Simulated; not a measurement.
# CH4, BLYP: a self-consistent calculation at fixed positions

Program: an electronic-structure code (development build), plane waves with its own PAW datasets. The system is an isolated atom, molecule or cluster in a periodic box.

## Input

Lengths are in Å, energies in eV and positions fractional. Keys for the starting density, mixing and convergence are left out.

```yaml
crystal:
  lattice:
    - [10.776148, 0.0, 0.0]
    - [0.0, 10.880876, 0.0]
    - [0.0, 0.0, 10.916113]
  atoms:
    - { symbol: C, position: [0.522977436, 0.494031396, 0.502367769] }
    - { symbol: H, position: [0.551432529, 0.577036409, 0.539730424] }
    - { symbol: H, position: [0.572925837, 0.473050213, 0.421598266] }
    - { symbol: H, position: [0.554720286, 0.422963591, 0.578401734] }
    - { symbol: H, position: [0.427074163, 0.484931656, 0.503464376] }
kpoints:
  mp_grid: { grid: [1, 1, 1], shift: [0.0, 0.0, 0.0] }
magnetization:
  spin_polarized: false
scf:
  occupations: { method: methfessel_paxton, width: 0.0264 }
  lower_state_search: "off"
hamiltonian:
  pseudopotentials: { kind: paw }
  xc: blyp
basis:
  ecutwfc: 420
```

## Result

- Free energy: -316.4327 eV per cell, -63.2865 eV per atom (its zero depends on the PAW datasets)
- Energy extrapolated to zero smearing: -316.4327 eV per cell
- Valence electrons: 8
- k-points at the start of the run: 1
- Spin: not polarised

Electrons near each atom are the smooth valence density's integral over a sphere (radii in Å: C 1.06, H 0.66). The spheres may overlap, only waves up to 11 Å⁻¹ are summed, and the values aren't ionic charges.

| Atom | Electrons |
|---|---|
| C 1 | 4.64 |
| H 2 | 0.94 |
| H 3 | 0.91 |
| H 4 | 0.78 |
| H 5 | 0.94 |

Long-wave Fourier components of the smooth valence density, as its integral over the cell times exp(-iG·r), in electrons:

| h k l | d, Å | Re | Im |
|---|---|---|---|
| 0 0 1 | 10.916 | -7.46 | 0.31 |
| 0 1 0 | 10.881 | -7.46 | -0.40 |
| 1 0 0 | 10.776 | -7.37 | 1.18 |
| 0 1 1 | 7.706 | 7.00 | 0.10 |
| 0 1 -1 | 7.706 | 6.93 | 0.57 |
| 1 0 1 | 7.669 | 6.84 | -1.36 |
| 1 0 -1 | 7.669 | 6.91 | -0.75 |
| 1 1 0 | 7.657 | 6.94 | -0.71 |
| 1 -1 0 | 7.657 | 6.82 | -1.43 |
| 1 1 1 | 6.268 | -6.49 | 0.89 |
| 1 1 -1 | 6.268 | -6.46 | 0.42 |
| 1 -1 1 | 6.268 | -6.34 | 1.48 |
| 1 -1 -1 | 6.268 | -6.44 | 1.02 |
| 0 0 2 | 5.458 | 6.05 | -0.55 |

This state isn't known to be the ground state.
